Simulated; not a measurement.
# B2Lu, r2SCAN: a self-consistent calculation at fixed positions

Program: an electronic-structure code (development build), plane waves with its own PAW datasets. The cell matches entry 1510749 of the Crystallography Open Database, at 1.020 times its volume per atom.

## Input

Lengths are in Å, energies in eV and positions fractional. Keys for the starting density, mixing and convergence are left out.

```yaml
crystal:
  lattice:
    - [3.265839, 0.0, 0.0]
    - [-1.632919, 2.828299, 0.0]
    - [0.0, 0.0, 3.730819]
  atoms:
    - { symbol: B, position: [0.3333, 0.6667, 0.5] }
    - { symbol: B, position: [0.6666, 0.3333, 0.5] }
    - { symbol: Lu, position: [0.0, 0.0, 0.0] }
kpoints:
  mp_grid: { grid: [6, 6, 5], shift: [0.0, 0.0, 0.5] }
magnetization:
  spin_polarized: false
scf:
  occupations: { method: cold, width: 0.0677 }
  lower_state_search: "off"
hamiltonian:
  pseudopotentials: { kind: paw }
  xc: r2scan
basis:
  ecutwfc: 500
```

## Result

- Free energy: -15059.1250 eV per cell, -5019.7083 eV per atom (its zero depends on the PAW datasets)
- Energy extrapolated to zero smearing: -15059.1249 eV per cell
- Valence electrons: 31
- k-points at the start of the run: 39
- Spin: not polarised

Electrons near each atom are the smooth valence density's integral over a sphere (radii in Å: B 1.15, Lu 1.40). The spheres may overlap, only waves up to 11 Å⁻¹ are summed, and the values aren't ionic charges.

| Atom | Electrons |
|---|---|
| B 1 | 3.01 |
| B 2 | 3.01 |
| Lu 3 | 23.15 |

Long-wave Fourier components of the smooth valence density, as its integral over the cell times exp(-iG·r), in electrons:

| h k l | d, Å | Re | Im |
|---|---|---|---|
| 0 0 1 | 3.731 | 15.6 | 0.00 |
| 1 0 0 | 2.828 | 15.3 | 0.00 |
| 1 -1 0 | 2.828 | 15.3 | 0.00 |
| 0 1 0 | 2.828 | 15.3 | 0.00 |
| 1 0 1 | 2.254 | 14.8 | 0.00 |
| 1 0 -1 | 2.254 | 14.8 | 0.00 |
| 1 -1 1 | 2.254 | 14.8 | 0.00 |
| 1 -1 -1 | 2.254 | 14.8 | 0.00 |
| 0 1 1 | 2.254 | 14.8 | 0.00 |
| 0 1 -1 | 2.254 | 14.8 | 0.00 |
| 0 0 2 | 1.865 | 12.2 | 0.00 |
| 2 -1 0 | 1.633 | 9.95 | 0.00 |
| 1 -2 0 | 1.633 | 9.95 | 0.00 |
| 1 1 0 | 1.633 | 9.95 | 0.00 |

This state isn't known to be the ground state.
